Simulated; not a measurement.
# SnLuCu, a composed functional: a self-consistent calculation at fixed positions

Program: an electronic-structure code (development build), plane waves with its own PAW datasets. The cell is a known structure type with other elements put in, then strained and with its atoms displaced. It was generated, and needn't be a real material.

## Input

Lengths are in Å, energies in eV and positions fractional. Keys for the starting density, mixing and convergence are left out.

```yaml
crystal:
  lattice:
    - [0.030061, 3.025187, 3.070605]
    - [3.113798, -0.025198, 3.125864]
    - [3.089343, 3.055992, -0.000743]
  atoms:
    - { symbol: Sn, position: [0.030625, 0.991174, 0.997894] }
    - { symbol: Lu, position: [0.544215, 0.510043, 0.451096] }
    - { symbol: Cu, position: [0.242471, 0.255968, 0.263995] }
kpoints:
  mp_grid: { grid: [5, 5, 5], shift: [0.5, 0.5, 0.5] }
magnetization:
  spin_polarized: false
scf:
  occupations: { method: fermi_dirac, width: 0.1447 }
  lower_state_search: "off"
hamiltonian:
  pseudopotentials: { kind: paw }
  xc: { exchange: r2scan, correlation: pbe }
basis:
  ecutwfc: 500
```

## Result

- Free energy: -27411.8255 eV per cell, -9137.2752 eV per atom (its zero depends on the PAW datasets)
- Energy extrapolated to zero smearing: -27411.8127 eV per cell
- Valence electrons: 58
- k-points at the start of the run: 63
- Spin: not polarised

Electrons near each atom are the smooth valence density's integral over a sphere (radii in Å: Sn 1.40, Lu 1.40, Cu 1.40). The spheres may overlap, only waves up to 11 Å⁻¹ are summed, and the values aren't ionic charges.

| Atom | Electrons |
|---|---|
| Sn 1 | 12.54 |
| Lu 2 | 23.04 |
| Cu 3 | 19.02 |

Long-wave Fourier components of the smooth valence density, as the integral over the cell of the density times exp(-iG·r), in electrons:

| h k l | d, Å | Re | Im |
|---|---|---|---|
| 0 1 0 | 3.596 | -9.99 | -14.0 |
| 0 0 1 | 3.558 | -9.94 | -21.2 |
| 1 1 1 | 3.557 | -8.24 | 15.1 |
| 1 0 0 | 3.511 | -8.07 | -12.2 |
| 1 1 0 | 3.098 | 10.0 | -7.15 |
| 0 1 1 | 3.086 | 10.6 | 6.66 |
| 1 0 1 | 3.053 | 10.8 | -0.38 |
| 1 2 1 | 2.206 | 31.7 | -3.14 |
| 0 1 -1 | 2.195 | 30.8 | -4.11 |
| 1 1 2 | 2.173 | 30.7 | 1.04 |
| 1 -1 0 | 2.168 | 30.8 | -3.25 |
| 1 0 -1 | 2.167 | 28.9 | -7.03 |
| 2 1 1 | 2.155 | 30.2 | -6.25 |
| 1 2 0 | 1.883 | -5.85 | 15.0 |

This state isn't known to be the ground state.
